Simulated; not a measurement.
# S4Cu3Hg4Cl, a composed functional: a self-consistent calculation at fixed positions

Program: an electronic-structure code (development build), plane waves with its own PAW datasets. The system is an isolated atom, molecule or cluster in a periodic box.

## Input

Lengths are in Å, energies in eV and positions fractional. Keys for the starting density, mixing and convergence are left out.

```yaml
crystal:
  lattice:
    - [14.04515, 0.0, 0.0]
    - [0.0, 16.917806, 0.0]
    - [0.0, 0.0, 16.83659]
  atoms:
    - { symbol: S, position: [0.48112178, 0.510324745, 0.475786868] }
    - { symbol: Cu, position: [0.432281822, 0.393538799, 0.427138508], spin: 1 }
    - { symbol: Cu, position: [0.489984558, 0.631188412, 0.409095293], spin: 1 }
    - { symbol: Hg, position: [0.648439189, 0.482812214, 0.45191659] }
    - { symbol: S, position: [0.544328938, 0.754616957, 0.453506791] }
    - { symbol: Hg, position: [0.503865028, 0.519642868, 0.616296665] }
    - { symbol: S, position: [0.423586734, 0.273506444, 0.495960116] }
    - { symbol: S, position: [0.539757736, 0.524863626, 0.753433284] }
    - { symbol: Cl, position: [0.295571267, 0.406416316, 0.353255812] }
    - { symbol: Hg, position: [0.589259139, 0.245383043, 0.470322491] }
    - { symbol: Hg, position: [0.704428733, 0.719397834, 0.430360468] }
    - { symbol: Cu, position: [0.402037106, 0.383542038, 0.246566716], spin: 1 }
kpoints:
  mp_grid: { grid: [1, 1, 1], shift: [0.0, 0.0, 0.0] }
magnetization:
  spin_polarized: true
scf:
  occupations: { method: gaussian, width: 0.0142 }
hamiltonian:
  pseudopotentials: { kind: paw }
  xc: { exchange: r2scan, correlation: pbesol }
basis:
  ecutwfc: 500
```

## Result

- Free energy: -79987.1321 eV per cell, -6665.5943 eV per atom (its zero depends on the PAW datasets)
- Energy extrapolated to zero smearing: -79987.1321 eV per cell
- Valence electrons: 168
- k-points at the start of the run: 1
- Spin: collinear
- Total spin moment of the cell: about 2.0 μB

Electrons near each atom are the smooth valence density's integral over a sphere (radii in Å: S 1.32, Cu 1.40, Hg 1.40, Cl 1.28). The spheres may overlap, only waves up to 11 Å⁻¹ are summed, and the values aren't ionic charges. The spin moments are the program's own, from other spheres that don't overlap.

| Atom | Electrons | Spin moment, μB |
|---|---|---|
| S 1 | 5.49 | -0.13 |
| Cu 2 | 18.50 | 0.10 |
| Cu 3 | 18.22 | 0.02 |
| Hg 4 | 18.52 | -0.09 |
| S 5 | 5.23 | 0.25 |
| Hg 6 | 18.58 | 0.01 |
| S 7 | 5.19 | 0.36 |
| S 8 | 5.08 | 0.37 |
| Cl 9 | 6.21 | 0.00 |
| Hg 10 | 18.51 | 0.09 |
| Hg 11 | 18.53 | 0.08 |
| Cu 12 | 17.91 | 0.00 |

Long-wave Fourier components of the smooth valence density, as its integral over the cell times exp(-iG·r), in electrons:

| h k l | d, Å | Re | Im |
|---|---|---|---|
| 0 1 0 | 16.918 | -102 | -12.8 |
| 0 0 1 | 16.837 | -124 | -43.9 |
| 1 0 0 | 14.045 | -128 | 18.6 |
| 0 1 1 | 11.934 | 58.3 | 23.7 |
| 0 1 -1 | 11.934 | 78.4 | -18.0 |
| 1 1 0 | 10.806 | 55.6 | 16.6 |
| 1 -1 0 | 10.806 | 106 | -15.2 |
| 1 0 1 | 10.785 | 86.3 | -1.58 |
| 1 0 -1 | 10.785 | 100 | -54.9 |
| 1 1 1 | 9.094 | -18.5 | 4.82 |
| 1 1 -1 | 9.094 | -60.3 | -6.33 |
| 1 -1 1 | 9.094 | -66.9 | -12.4 |
| 1 -1 -1 | 9.094 | -68.9 | 43.8 |
| 0 2 0 | 8.459 | 7.30 | 14.4 |

This state isn't known to be the ground state.
